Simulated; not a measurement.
# Mg6Au2, a composed functional: a self-consistent calculation at fixed positions

Program: an electronic-structure code (development build), plane waves with its own PAW datasets. The cell matches entry 1510237 of the Crystallography Open Database, at 1.012 times its volume per atom.

## Input

Lengths are in Å, energies in eV and positions fractional. Keys for the starting density, mixing and convergence are left out.

```yaml
crystal:
  lattice:
    - [4.658457, 0.0, 0.0]
    - [-2.329228, 4.034344, 0.0]
    - [0.0, 0.0, 8.493651]
  atoms:
    - { symbol: Mg, position: [0.3333, 0.6667, 0.583] }
    - { symbol: Mg, position: [0.6666, 0.3333, 0.083] }
    - { symbol: Mg, position: [0.3333, 0.6667, 0.917] }
    - { symbol: Mg, position: [0.6667, 0.3334, 0.417] }
    - { symbol: Au, position: [0.0, 0.0, 0.25] }
    - { symbol: Au, position: [0.0, 0.0, 0.75] }
    - { symbol: Mg, position: [0.3333, 0.6667, 0.25] }
    - { symbol: Mg, position: [0.6666, 0.3333, 0.75] }
kpoints:
  mp_grid: { grid: [5, 5, 2], shift: [0.0, 0.0, 0.5] }
magnetization:
  spin_polarized: false
scf:
  occupations: { method: fermi_dirac }
  lower_state_search: "off"
hamiltonian:
  pseudopotentials: { kind: paw }
  xc: { exchange: rpbe, correlation: vwn5 }
basis:
  ecutwfc: 420
```

## Result

- Free energy: -38150.0885 eV per cell, -4768.7611 eV per atom (its zero depends on the PAW datasets)
- Energy extrapolated to zero smearing: -38150.0469 eV per cell
- Valence electrons: 98
- k-points at the start of the run: 25
- Spin: not polarised

Electrons near each atom are the smooth valence density's integral over a sphere (radii in Å: Mg 1.40, Au 1.40). The spheres may overlap, only waves up to 11 Å⁻¹ are summed, and the values aren't ionic charges.

| Atom | Electrons |
|---|---|
| Mg 1 | 8.96 |
| Mg 2 | 8.96 |
| Mg 3 | 8.96 |
| Mg 4 | 8.96 |
| Au 5 | 17.92 |
| Au 6 | 17.92 |
| Mg 7 | 9.19 |
| Mg 8 | 9.19 |

Long-wave Fourier components of the smooth valence density, as its integral over the cell times exp(-iG·r), in electrons:

| h k l | d, Å | Re | Im |
|---|---|---|---|
| 0 0 2 | 4.247 | -29.6 | 0.00 |
| 0 1 0 | 4.034 | 4.98 | 0.00 |
| 1 0 0 | 4.034 | 4.97 | -0.01 |
| 1 -1 0 | 4.034 | 4.97 | -0.01 |
| 0 1 1 | 3.644 | 0.13 | 0.00 |
| 0 1 -1 | 3.644 | -0.13 | 0.00 |
| 1 0 1 | 3.644 | -0.13 | 0.00 |
| 1 0 -1 | 3.644 | 0.12 | 0.00 |
| 1 -1 1 | 3.644 | 0.13 | 0.00 |
| 1 -1 -1 | 3.644 | -0.13 | 0.00 |
| 0 1 2 | 2.925 | -22.9 | 0.00 |
| 0 1 -2 | 2.925 | -22.9 | 0.00 |
| 1 0 2 | 2.925 | -22.9 | 0.00 |
| 1 0 -2 | 2.925 | -22.9 | 0.00 |

This state isn't known to be the ground state.
